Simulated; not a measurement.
# Yb2Cr2Ge2, PBE: a self-consistent calculation at fixed positions

Program: an electronic-structure code (development build), plane waves with its own PAW datasets. The cell is a known structure type with other elements put in, at an estimated volume. It was generated, and needn't be a real material.

## Input

Lengths are in Å, energies in eV and positions fractional. Keys for the starting density, mixing and convergence are left out.

```yaml
crystal:
  lattice:
    - [0.0, 4.01321943, 0.0]
    - [4.01321943, 0.0, 0.0]
    - [2.00660922, 2.00660922, -6.90712631]
  atoms:
    - { symbol: Yb, position: [0.5829, 0.5829, 0.8342] }
    - { symbol: Yb, position: [0.3329, 0.8329, 0.3342] }
    - { symbol: Cr, position: [0.1686, 0.1686, 0.6628] }
    - { symbol: Cr, position: [0.9186, 0.4186, 0.1628] }
    - { symbol: Ge, position: [0.0, 0.0, 0.0] }
    - { symbol: Ge, position: [0.75, 0.25, 0.5] }
kpoints:
  mp_grid: { grid: [5, 5, 3], shift: [0.0, 0.0, 0.5] }
magnetization:
  spin_polarized: true
scf:
  occupations: { method: cold, width: 0.0577 }
hamiltonian:
  pseudopotentials: { kind: paw }
  xc: pbe
basis:
  ecutwfc: 420
```

## Result

- Free energy: -42935.1888 eV per cell, -7155.8648 eV per atom (its zero depends on the PAW datasets)
- Energy extrapolated to zero smearing: -42935.1894 eV per cell
- Valence electrons: 104
- k-points at the start of the run: 24
- Spin: collinear
- Total spin moment of the cell: about 6.4 μB

Electrons near each atom are the smooth valence density's integral over a sphere (radii in Å: Yb 1.40, Cr 1.40, Ge 1.40). The spheres may overlap, only waves up to 11 Å⁻¹ are summed, and the values aren't ionic charges. The spin moments are the program's own, from other spheres that don't overlap.

| Atom | Electrons | Spin moment, μB |
|---|---|---|
| Yb 1 | 22.12 | 0.17 |
| Yb 2 | 22.12 | 0.17 |
| Cr 3 | 13.63 | 2.56 |
| Cr 4 | 13.63 | 2.56 |
| Ge 5 | 13.44 | -0.05 |
| Ge 6 | 13.44 | -0.05 |

Long-wave Fourier components of the smooth valence density, as its integral over the cell times exp(-iG·r), in electrons:

| h k l | d, Å | Re | Im |
|---|---|---|---|
| 0 1 0 | 3.854 | -0.04 | -0.32 |
| 1 0 0 | 3.854 | 0.32 | -0.04 |
| 0 1 1 | 3.854 | -0.04 | 0.32 |
| 1 0 1 | 3.854 | 0.32 | 0.04 |
| 0 0 2 | 3.454 | -5.84 | 12.7 |
| 0 1 2 | 3.025 | -16.7 | -17.1 |
| 0 1 -1 | 3.025 | -16.7 | 17.1 |
| 1 0 2 | 3.025 | 17.1 | -16.7 |
| 1 0 -1 | 3.025 | 17.1 | 16.7 |
| 1 -1 1 | 2.625 | 24.2 | 40.5 |
| 1 -1 -1 | 2.625 | 24.2 | -40.5 |
| 1 1 0 | 2.625 | 24.2 | -40.5 |
| 1 1 2 | 2.625 | 24.2 | 40.5 |
| 0 1 -2 | 2.276 | 36.9 | -10.6 |

This state isn't known to be the ground state.
